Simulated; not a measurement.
# BeSb2Ni2O8, a composed functional: a self-consistent calculation at fixed positions

Program: an electronic-structure code (development build), plane waves with its own PAW datasets. The cell is a known structure type with other elements put in, at an estimated volume. It was generated, and needn't be a real material.

## Input

Lengths are in Å, energies in eV and positions fractional. Keys for the starting density, mixing and convergence are left out.

```yaml
crystal:
  lattice:
    - [4.72711404, 0.0, 0.0]
    - [-2.36355751, 4.09380461, 0.0]
    - [-2.36355751, 1.36460154, 7.52323333]
  atoms:
    - { symbol: Be, position: [0.0, 0.0, 0.0] }
    - { symbol: Sb, position: [0.427, 0.573, 0.281] }
    - { symbol: Sb, position: [0.573, 0.427, 0.719] }
    - { symbol: Ni, position: [0.167, 0.833, 0.501] }
    - { symbol: Ni, position: [0.833, 0.167, 0.499] }
    - { symbol: O, position: [0.355, 0.645, 0.065] }
    - { symbol: O, position: [0.645, 0.355, 0.935] }
    - { symbol: O, position: [0.441, 0.215, 0.339] }
    - { symbol: O, position: [0.785, 0.887, 0.339] }
    - { symbol: O, position: [0.113, 0.559, 0.339] }
    - { symbol: O, position: [0.559, 0.785, 0.661] }
    - { symbol: O, position: [0.215, 0.113, 0.661] }
    - { symbol: O, position: [0.887, 0.441, 0.661] }
kpoints:
  mp_grid: { grid: [5, 5, 3], shift: [0.0, 0.0, 0.0] }
magnetization:
  spin_polarized: false
scf:
  occupations: { method: fermi_dirac }
  lower_state_search: "off"
hamiltonian:
  pseudopotentials: { kind: paw }
  xc: { exchange: rpw86, correlation: pbe }
basis:
  ecutwfc: 420
```

## Result

- Free energy: -29456.4179 eV per cell, -2265.8783 eV per atom (its zero depends on the PAW datasets)
- Energy extrapolated to zero smearing: -29456.2298 eV per cell
- Valence electrons: 116
- k-points at the start of the run: 38
- Spin: not polarised

Electrons near each atom are the smooth valence density's integral over a sphere (radii in Å: Be 1.31, Sb 1.40, Ni 1.38, O 0.95). The spheres may overlap, only waves up to 11 Å⁻¹ are summed, and the values aren't ionic charges.

| Atom | Electrons |
|---|---|
| Be 1 | 0.74 |
| Sb 2 | 17.05 |
| Sb 3 | 17.05 |
| Ni 4 | 18.31 |
| Ni 5 | 18.31 |
| O 6 | 5.89 |
| O 7 | 5.89 |
| O 8 | 6.02 |
| O 9 | 6.02 |
| O 10 | 6.02 |
| O 11 | 6.02 |
| O 12 | 6.02 |
| O 13 | 6.02 |

Long-wave Fourier components of the smooth valence density, as its integral over the cell times exp(-iG·r), in electrons:

| h k l | d, Å | Re | Im |
|---|---|---|---|
| 0 0 1 | 7.523 | -45.3 | 0.00 |
| 0 1 0 | 4.028 | -9.30 | 0.00 |
| 1 -1 -1 | 4.028 | -9.30 | 0.00 |
| 1 0 0 | 4.028 | -9.30 | 0.00 |
| 0 1 1 | 3.848 | -4.44 | 0.00 |
| 1 -1 0 | 3.848 | -4.44 | 0.00 |
| 1 0 -1 | 3.848 | -4.44 | 0.00 |
| 0 0 2 | 3.762 | 5.01 | 0.00 |
| 1 -1 -2 | 3.313 | -27.4 | 0.00 |
| 0 1 -1 | 3.313 | -27.4 | 0.00 |
| 1 0 1 | 3.313 | -27.4 | 0.00 |
| 0 1 2 | 3.032 | 26.6 | 0.00 |
| 1 0 -2 | 3.032 | 26.6 | 0.00 |
| 1 -1 1 | 3.032 | 26.6 | 0.00 |

This state isn't known to be the ground state.
